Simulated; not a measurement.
# Ag2O2Ni, B3LYP: a self-consistent calculation at fixed positions

Program: an electronic-structure code (development build), plane waves with its own PAW datasets. The cell matches entry 1528977 of the Crystallography Open Database, at 1.000 times its volume per atom.

## Input

Lengths are in Å, energies in eV and positions fractional. Keys for the starting density, mixing and convergence are left out.

```yaml
crystal:
  lattice:
    - [2.915425, 0.0, 0.0]
    - [-1.457713, 2.524835, 0.0]
    - [-1.457713, 0.841612, 8.032118]
  atoms:
    - { symbol: Ag, position: [0.2137, 0.7863, 0.6411] }
    - { symbol: Ag, position: [0.7863, 0.2137, 0.3589] }
    - { symbol: O, position: [0.3762, 0.6238, 0.1286] }
    - { symbol: O, position: [0.6238, 0.3762, 0.8714] }
    - { symbol: Ni, position: [0.0, 0.0, 0.0] }
kpoints:
  mp_grid: { grid: [4, 4, 1], shift: [0, 0, 0] }
magnetization:
  spin_polarized: false
scf:
  occupations: { method: fermi_dirac }
hamiltonian:
  pseudopotentials: { kind: paw }
  xc: b3lyp
basis:
  ecutwfc: 420
```

## Result

The hybrid ran on the mesh above. Its free energy and density were then corrected to a 7×7×3 mesh, by adding the change that a BLYP run showed between the two meshes.

- Free energy: -22188.8824 eV per cell, -4437.7765 eV per atom (its zero depends on the PAW datasets)
- Valence electrons: 68
- k-points at the start of the run: 7
- Spin: not polarised

Electrons near each atom are the smooth valence density's integral over a sphere (radii in Å: Ag 1.40, O 0.95, Ni 1.38). The spheres may overlap, only waves up to 11 Å⁻¹ are summed, and the values aren't ionic charges.

| Atom | Electrons |
|---|---|
| Ag 1 | 18.08 |
| Ag 2 | 18.08 |
| O 3 | 5.64 |
| O 4 | 5.64 |
| Ni 5 | 18.25 |

Long-wave Fourier components of the smooth valence density, as its integral over the cell times exp(-iG·r), in electrons:

| h k l | d, Å | Re | Im |
|---|---|---|---|
| 0 0 1 | 8.032 | 2.56 | 0.00 |
| 0 0 2 | 4.016 | 8.69 | 0.00 |
| 0 0 3 | 2.677 | 27.0 | 0.00 |
| 0 1 0 | 2.511 | 11.7 | 0.00 |
| 1 0 0 | 2.511 | 11.7 | 0.00 |
| 1 -1 -1 | 2.511 | 11.7 | 0.00 |
| 0 1 1 | 2.471 | -7.02 | 0.00 |
| 1 0 -1 | 2.471 | -7.02 | 0.00 |
| 1 -1 0 | 2.471 | -7.04 | 0.00 |
| 0 1 -1 | 2.329 | 16.8 | 0.00 |
| 1 -1 -2 | 2.329 | 16.8 | 0.00 |
| 1 0 1 | 2.329 | 16.8 | 0.00 |
| 0 1 2 | 2.236 | 34.1 | 0.00 |
| 1 0 -2 | 2.236 | 34.1 | 0.00 |

This state isn't known to be the ground state.
